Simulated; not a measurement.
# SmRu3B2, a composed functional: a self-consistent calculation at fixed positions

Program: an electronic-structure code (development build), plane waves with its own PAW datasets. The cell is a known structure type with other elements put in, at an estimated volume. It was generated, and needn't be a real material.

## Input

Lengths are in Å, energies in eV and positions fractional. Keys for the starting density, mixing and convergence are left out.

```yaml
crystal:
  lattice:
    - [5.613847, 0.0, 0.0]
    - [-2.806924, 4.861739, 0.0]
    - [0.0, 0.0, 3.034512]
  atoms:
    - { symbol: Sm, position: [0.0, 0.0, 0.0] }
    - { symbol: Ru, position: [0.5, 0.0, 0.5] }
    - { symbol: Ru, position: [0.5, 0.5, 0.5] }
    - { symbol: Ru, position: [0.0, 0.5, 0.5] }
    - { symbol: B, position: [0.3333, 0.6667, 0.0] }
    - { symbol: B, position: [0.6666, 0.3333, 0.0] }
kpoints:
  mp_grid: { grid: [4, 4, 6], shift: [0.0, 0.0, 0.5] }
magnetization:
  spin_polarized: false
scf:
  occupations: { method: fermi_dirac }
  lower_state_search: "off"
hamiltonian:
  pseudopotentials: { kind: paw }
  xc: { exchange: pbe, correlation: lda }
basis:
  ecutwfc: 420
```

## Result

- Free energy: -26416.1661 eV per cell, -4402.6944 eV per atom (its zero depends on the PAW datasets)
- Energy extrapolated to zero smearing: -26415.9037 eV per cell
- Valence electrons: 70
- k-points at the start of the run: 21
- Spin: not polarised

Electrons near each atom are the smooth valence density's integral over a sphere (radii in Å: Sm 1.40, Ru 1.40, B 1.15). The spheres may overlap, only waves up to 11 Å⁻¹ are summed, and the values aren't ionic charges.

| Atom | Electrons |
|---|---|
| Sm 1 | 13.82 |
| Ru 2 | 15.41 |
| Ru 3 | 15.41 |
| Ru 4 | 15.41 |
| B 5 | 3.08 |
| B 6 | 3.08 |

Long-wave Fourier components of the smooth valence density, as its integral over the cell times exp(-iG·r), in electrons:

| h k l | d, Å | Re | Im |
|---|---|---|---|
| 0 1 0 | 4.862 | -3.06 | 0.00 |
| 1 0 0 | 4.862 | -3.06 | 0.00 |
| 1 -1 0 | 4.862 | -3.06 | 0.00 |
| 0 0 1 | 3.034 | -17.7 | 0.00 |
| 1 1 0 | 2.807 | 1.37 | 0.00 |
| 1 -2 0 | 2.807 | 1.37 | 0.00 |
| 2 -1 0 | 2.807 | 1.37 | 0.00 |
| 0 1 1 | 2.574 | 14.5 | 0.00 |
| 0 1 -1 | 2.574 | 14.5 | 0.00 |
| 1 0 1 | 2.574 | 14.5 | 0.00 |
| 1 0 -1 | 2.574 | 14.5 | 0.00 |
| 1 -1 1 | 2.574 | 14.5 | 0.00 |
| 1 -1 -1 | 2.574 | 14.5 | 0.00 |
| 0 2 0 | 2.431 | 28.9 | 0.00 |

This state isn't known to be the ground state.
